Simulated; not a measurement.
# Os2, PBE: a self-consistent calculation at fixed positions

Program: an electronic-structure code (development build), plane waves with its own PAW datasets. The cell is strained, with displaced atoms. It was generated, and needn't be a real material.

## Input

Lengths are in Å, energies in eV and positions fractional. Keys for the starting density, mixing and convergence are left out.

```yaml
crystal:
  lattice:
    - [2.773298, -0.011015, 0.028276]
    - [-1.396188, 2.402901, -0.003454]
    - [0.044648, 0.01948, 4.332591]
  atoms:
    - { symbol: Os, position: [0.413858, 0.65526, 0.241237] }
    - { symbol: Os, position: [0.715194, 0.447348, 0.718785] }
kpoints:
  mp_grid: { grid: [7, 7, 4], shift: [0.0, 0.5, 0.5] }
magnetization:
  spin_polarized: false
scf:
  occupations: { method: fermi_dirac }
  lower_state_search: "off"
hamiltonian:
  pseudopotentials: { kind: paw }
  xc: pbe
basis:
  ecutwfc: 420
```

## Result

- Free energy: -22768.3850 eV per cell, -11384.1925 eV per atom (its zero depends on the PAW datasets)
- Energy extrapolated to zero smearing: -22768.3605 eV per cell
- Valence electrons: 32
- k-points at the start of the run: 98
- Spin: not polarised

Electrons near each atom are the smooth valence density's integral over a sphere (radii in Å: Os 1.40). The spheres may overlap, only waves up to 11 Å⁻¹ are summed, and the values aren't ionic charges.

| Atom | Electrons |
|---|---|
| Os 1 | 15.19 |
| Os 2 | 15.19 |

Long-wave Fourier components of the smooth valence density, as its integral over the cell times exp(-iG·r), in electrons:

| h k l | d, Å | Re | Im |
|---|---|---|---|
| 0 0 1 | 4.332 | -1.69 | -0.21 |
| 1 -1 0 | 2.409 | -0.34 | 0.03 |
| 0 1 0 | 2.397 | -10.3 | 3.45 |
| 1 0 0 | 2.392 | -7.34 | 3.15 |
| 0 0 2 | 2.166 | -11.1 | -2.86 |
| 1 -1 1 | 2.117 | 11.2 | 0.48 |
| 1 0 1 | 2.114 | -8.23 | 2.36 |
| 0 1 1 | 2.106 | 7.25 | -1.44 |
| 1 -1 -1 | 2.093 | -10.7 | 2.26 |
| 0 1 -1 | 2.090 | -5.41 | 2.60 |
| 1 0 -1 | 2.075 | 7.93 | -4.66 |
| 1 0 2 | 1.624 | 4.36 | -0.68 |
| 1 -1 2 | 1.621 | -0.62 | -0.11 |
| 0 1 2 | 1.614 | 4.36 | -0.31 |

This state isn't known to be the ground state.
